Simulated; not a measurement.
# LiFeGa2, PBE: a self-consistent calculation at fixed positions

Program: an electronic-structure code (development build), plane waves with its own PAW datasets. The cell is a known structure type with other elements put in, at an estimated volume. It was generated, and needn't be a real material.

## Input

Lengths are in Å, energies in eV and positions fractional. Keys for the starting density, mixing and convergence are left out.

```yaml
crystal:
  lattice:
    - [1.588874, 2.752009, 0.0]
    - [-1.588874, 2.752009, 0.0]
    - [0.0, -1.834669, 5.377387]
  atoms:
    - { symbol: Li, position: [0.0, 0.0, 0.0] }
    - { symbol: Fe, position: [0.5, 0.5, 0.5] }
    - { symbol: Ga, position: [0.2375, 0.2375, 0.7125] }
    - { symbol: Ga, position: [0.7625, 0.7625, 0.2875] }
kpoints:
  mp_grid: { grid: [7, 7, 4], shift: [0.0, 0.0, 0.5] }
magnetization:
  spin_polarized: false
scf:
  occupations: { method: fermi_dirac, width: 0.1224 }
  lower_state_search: "off"
hamiltonian:
  pseudopotentials: { kind: paw }
  xc: pbe
basis:
  ecutwfc: 420
```

## Result

- Free energy: -12248.3873 eV per cell, -3062.0968 eV per atom (its zero depends on the PAW datasets)
- Energy extrapolated to zero smearing: -12248.3255 eV per cell
- Valence electrons: 45
- k-points at the start of the run: 56
- Spin: not polarised

Electrons near each atom are the smooth valence density's integral over a sphere (radii in Å: Li 1.40, Fe 1.40, Ga 1.40). The spheres may overlap, only waves up to 11 Å⁻¹ are summed, and the values aren't ionic charges.

| Atom | Electrons |
|---|---|
| Li 1 | 3.25 |
| Fe 2 | 16.98 |
| Ga 3 | 12.81 |
| Ga 4 | 12.81 |

Long-wave Fourier components of the smooth valence density, as its integral over the cell times exp(-iG·r), in electrons:

| h k l | d, Å | Re | Im |
|---|---|---|---|
| 0 0 1 | 5.377 | -17.2 | 0.00 |
| 1 1 -1 | 2.713 | -7.77 | 0.00 |
| 0 1 0 | 2.713 | -7.77 | 0.00 |
| 1 0 0 | 2.713 | -7.77 | 0.00 |
| 0 0 2 | 2.689 | -2.70 | 0.00 |
| 0 1 -1 | 2.605 | -4.20 | 0.00 |
| 1 0 -1 | 2.605 | -4.20 | 0.00 |
| 1 1 0 | 2.605 | -4.20 | 0.00 |
| 1 1 -2 | 2.273 | 25.5 | 0.00 |
| 0 1 1 | 2.273 | 25.5 | 0.00 |
| 1 0 1 | 2.273 | 25.5 | 0.00 |
| 0 1 -2 | 2.094 | -1.75 | 0.00 |
| 1 1 1 | 2.094 | -1.75 | 0.00 |
| 1 0 -2 | 2.094 | -1.75 | 0.00 |

This state isn't known to be the ground state.
